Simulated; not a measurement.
# O8W2Co2, PBE: a self-consistent calculation at fixed positions

Program: an electronic-structure code (development build), plane waves with its own PAW datasets. The cell is strained, with displaced atoms. It was generated, and needn't be a real material.

## Input

Lengths are in Å, energies in eV and positions fractional. Keys for the starting density, mixing and convergence are left out.

```yaml
crystal:
  lattice:
    - [4.638023, 4.0e-05, 0.064375]
    - [4.9e-05, 5.700759, 0.135711]
    - [0.068258, 0.118153, 4.929619]
  atoms:
    - { symbol: O, position: [0.263695, 0.373061, 0.356119] }
    - { symbol: O, position: [0.747139, 0.379904, 0.108373] }
    - { symbol: O, position: [0.73496, 0.63451, 0.629127] }
    - { symbol: O, position: [0.244762, 0.600679, 0.911901] }
    - { symbol: W, position: [0.00024, 0.184125, 0.245369] }
    - { symbol: W, position: [0.004059, 0.827094, 0.745002] }
    - { symbol: O, position: [0.210079, 0.102005, 0.937462] }
    - { symbol: O, position: [0.782677, 0.107829, 0.58617] }
    - { symbol: O, position: [0.780091, 0.882213, 0.069293] }
    - { symbol: O, position: [0.228219, 0.900582, 0.420364] }
    - { symbol: Co, position: [0.505653, 0.675856, 0.231876] }
    - { symbol: Co, position: [0.487922, 0.336078, 0.731337] }
kpoints:
  mp_grid: { grid: [4, 3, 4], shift: [0.5, 0.5, 0.5] }
magnetization:
  spin_polarized: false
scf:
  occupations: { method: fermi_dirac }
  lower_state_search: "off"
hamiltonian:
  pseudopotentials: { kind: paw }
  xc: pbe
basis:
  ecutwfc: 420
```

## Result

- Free energy: -35559.3994 eV per cell, -2963.2833 eV per atom (its zero depends on the PAW datasets)
- Energy extrapolated to zero smearing: -35559.2590 eV per cell
- Valence electrons: 110
- k-points at the start of the run: 24
- Spin: not polarised

Electrons near each atom are the smooth valence density's integral over a sphere (radii in Å: O 0.95, W 1.40, Co 1.39). The spheres may overlap, only waves up to 11 Å⁻¹ are summed, and the values aren't ionic charges.

| Atom | Electrons |
|---|---|
| O 1 | 5.81 |
| O 2 | 5.79 |
| O 3 | 5.75 |
| O 4 | 5.71 |
| W 5 | 13.92 |
| W 6 | 13.53 |
| O 7 | 5.81 |
| O 8 | 5.77 |
| O 9 | 5.78 |
| O 10 | 5.78 |
| Co 11 | 16.71 |
| Co 12 | 16.48 |

Long-wave Fourier components of the smooth valence density, as its integral over the cell times exp(-iG·r), in electrons:

| h k l | d, Å | Re | Im |
|---|---|---|---|
| 0 1 0 | 5.696 | -3.72 | 0.07 |
| 0 0 1 | 4.924 | 2.21 | -0.90 |
| 1 0 0 | 4.637 | -5.72 | -0.84 |
| 0 1 1 | 3.816 | 2.75 | 2.42 |
| 0 1 -1 | 3.640 | -6.13 | 2.01 |
| 1 -1 0 | 3.598 | 26.0 | 1.33 |
| 1 1 0 | 3.594 | 21.4 | -0.70 |
| 1 0 1 | 3.423 | 0.19 | 0.02 |
| 1 0 -1 | 3.330 | 2.10 | -0.77 |
| 1 1 1 | 2.977 | -34.7 | -1.05 |
| 1 -1 -1 | 2.917 | -31.1 | 1.54 |
| 1 -1 1 | 2.893 | 32.0 | 4.74 |
| 0 2 0 | 2.848 | -16.6 | 1.84 |
| 1 1 -1 | 2.834 | 31.5 | -3.13 |

This state isn't known to be the ground state.
